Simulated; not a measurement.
# Fe2V4O8, PBE: a self-consistent calculation at fixed positions

Program: an electronic-structure code (development build), plane waves with its own PAW datasets. The cell is strained, with displaced atoms. It was generated, and needn't be a real material.

## Input

Lengths are in Å, energies in eV and positions fractional. Keys for the starting density, mixing and convergence are left out.

```yaml
crystal:
  lattice:
    - [-0.008211, 4.215584, 4.222203]
    - [4.217301, 0.000578, 4.213413]
    - [4.218927, 4.208421, -0.001048]
  atoms:
    - { symbol: Fe, position: [0.011453, 0.007506, 0.986927] }
    - { symbol: Fe, position: [0.250407, 0.261242, 0.241123] }
    - { symbol: V, position: [0.644854, 0.627572, 0.626601] }
    - { symbol: V, position: [0.143736, 0.617069, 0.626089] }
    - { symbol: V, position: [0.622862, 0.627412, 0.116782] }
    - { symbol: V, position: [0.616214, 0.109797, 0.634433] }
    - { symbol: O, position: [0.376474, 0.403494, 0.384428] }
    - { symbol: O, position: [0.413271, 0.859408, 0.848402] }
    - { symbol: O, position: [0.382868, 0.385135, 0.836091] }
    - { symbol: O, position: [0.868934, 0.410226, 0.873354] }
    - { symbol: O, position: [0.825044, 0.396592, 0.372376] }
    - { symbol: O, position: [0.862199, 0.863815, 0.877634] }
    - { symbol: O, position: [0.382317, 0.848514, 0.387396] }
    - { symbol: O, position: [0.884028, 0.865034, 0.387503] }
kpoints:
  mp_grid: { grid: [4, 4, 4], shift: [0.0, 0.5, 0.0] }
magnetization:
  spin_polarized: false
scf:
  occupations: { method: fermi_dirac }
  lower_state_search: "off"
hamiltonian:
  pseudopotentials: { kind: paw }
  xc: pbe
basis:
  ecutwfc: 420
```

## Result

- Free energy: -25152.9867 eV per cell, -1796.6419 eV per atom (its zero depends on the PAW datasets)
- Energy extrapolated to zero smearing: -25152.6436 eV per cell
- Valence electrons: 132
- k-points at the start of the run: 32
- Spin: not polarised

Electrons near each atom are the smooth valence density's integral over a sphere (radii in Å: Fe 1.40, V 1.40, O 0.95). The spheres may overlap, only waves up to 11 Å⁻¹ are summed, and the values aren't ionic charges.

| Atom | Electrons |
|---|---|
| Fe 1 | 15.96 |
| Fe 2 | 15.70 |
| V 3 | 12.80 |
| V 4 | 13.01 |
| V 5 | 13.02 |
| V 6 | 12.76 |
| O 7 | 5.74 |
| O 8 | 5.79 |
| O 9 | 5.74 |
| O 10 | 5.75 |
| O 11 | 5.70 |
| O 12 | 5.70 |
| O 13 | 5.69 |
| O 14 | 5.69 |

Long-wave Fourier components of the smooth valence density, as the integral over the cell of the density times exp(-iG·r), in electrons:

| h k l | d, Å | Re | Im |
|---|---|---|---|
| 1 0 0 | 4.879 | -4.52 | 2.41 |
| 0 0 1 | 4.868 | -1.98 | 5.43 |
| 1 1 1 | 4.867 | -3.13 | -6.99 |
| 0 1 0 | 4.866 | -5.29 | 5.11 |
| 0 1 1 | 4.222 | -0.16 | 0.51 |
| 1 1 0 | 4.218 | -1.73 | -0.56 |
| 1 0 1 | 4.212 | 1.24 | -0.23 |
| 1 0 -1 | 2.988 | 23.3 | 1.46 |
| 1 -1 0 | 2.984 | 23.6 | 1.24 |
| 2 1 1 | 2.983 | 23.8 | 2.26 |
| 1 2 1 | 2.981 | 23.7 | 0.81 |
| 1 1 2 | 2.979 | 23.2 | 1.82 |
| 0 1 -1 | 2.978 | 23.0 | -3.68 |
| 1 -1 -1 | 2.548 | 21.3 | 19.4 |

This state isn't known to be the ground state. Spin polarisation was switched off, and a magnetic state may lie much lower.
